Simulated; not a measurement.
# SbRhMn, r2SCAN: a self-consistent calculation at fixed positions

Program: an electronic-structure code (development build), plane waves with its own PAW datasets. The cell is strained, with displaced atoms. It was generated, and needn't be a real material.

## Input

Lengths are in Å, energies in eV and positions fractional. Keys for the starting density, mixing and convergence are left out.

```yaml
crystal:
  lattice:
    - [-0.030858, 2.97228, 3.110777]
    - [3.04703, -0.094089, 3.174007]
    - [2.991745, 2.980227, -0.038804]
  atoms:
    - { symbol: Sb, position: [0.024223, 0.983363, 0.000886] }
    - { symbol: Rh, position: [0.174359, 0.238511, 0.322289] }
    - { symbol: Mn, position: [0.506157, 0.557573, 0.446892] }
kpoints:
  mp_grid: { grid: [5, 5, 5], shift: [0.5, 0.5, 0.0] }
magnetization:
  spin_polarized: false
scf:
  occupations: { method: fermi_dirac }
  lower_state_search: "off"
hamiltonian:
  pseudopotentials: { kind: paw }
  xc: r2scan
basis:
  ecutwfc: 500
```

## Result

- Free energy: -16816.5872 eV per cell, -5605.5291 eV per atom (its zero depends on the PAW datasets)
- Energy extrapolated to zero smearing: -16816.4898 eV per cell
- Valence electrons: 47
- k-points at the start of the run: 63
- Spin: not polarised

Electrons near each atom are the smooth valence density's integral over a sphere (radii in Å: Sb 1.40, Rh 1.40, Mn 1.40). The spheres may overlap, only waves up to 11 Å⁻¹ are summed, and the values aren't ionic charges.

| Atom | Electrons |
|---|---|
| Sb 1 | 13.27 |
| Rh 2 | 16.58 |
| Mn 3 | 14.37 |

Long-wave Fourier components of the smooth valence density, as its integral over the cell times exp(-iG·r), in electrons:

| h k l | d, Å | Re | Im |
|---|---|---|---|
| 0 1 0 | 3.629 | 0.28 | -7.10 |
| 0 0 1 | 3.541 | -6.08 | -14.7 |
| 1 0 0 | 3.533 | 4.10 | -11.8 |
| 1 1 1 | 3.482 | -2.48 | 12.1 |
| 1 1 0 | 3.160 | 9.54 | -10.5 |
| 0 1 1 | 3.034 | 9.28 | 4.65 |
| 1 0 1 | 3.021 | 7.94 | 1.44 |
| 0 1 -1 | 2.221 | 19.5 | -0.69 |
| 1 2 1 | 2.196 | 21.4 | -1.81 |
| 1 0 -1 | 2.181 | 18.5 | 2.10 |
| 1 -1 0 | 2.172 | 20.8 | 3.91 |
| 2 1 1 | 2.149 | 20.4 | 1.83 |
| 1 1 2 | 2.111 | 20.5 | -0.80 |
| 1 2 0 | 1.917 | -3.34 | 10.3 |

This state isn't known to be the ground state.
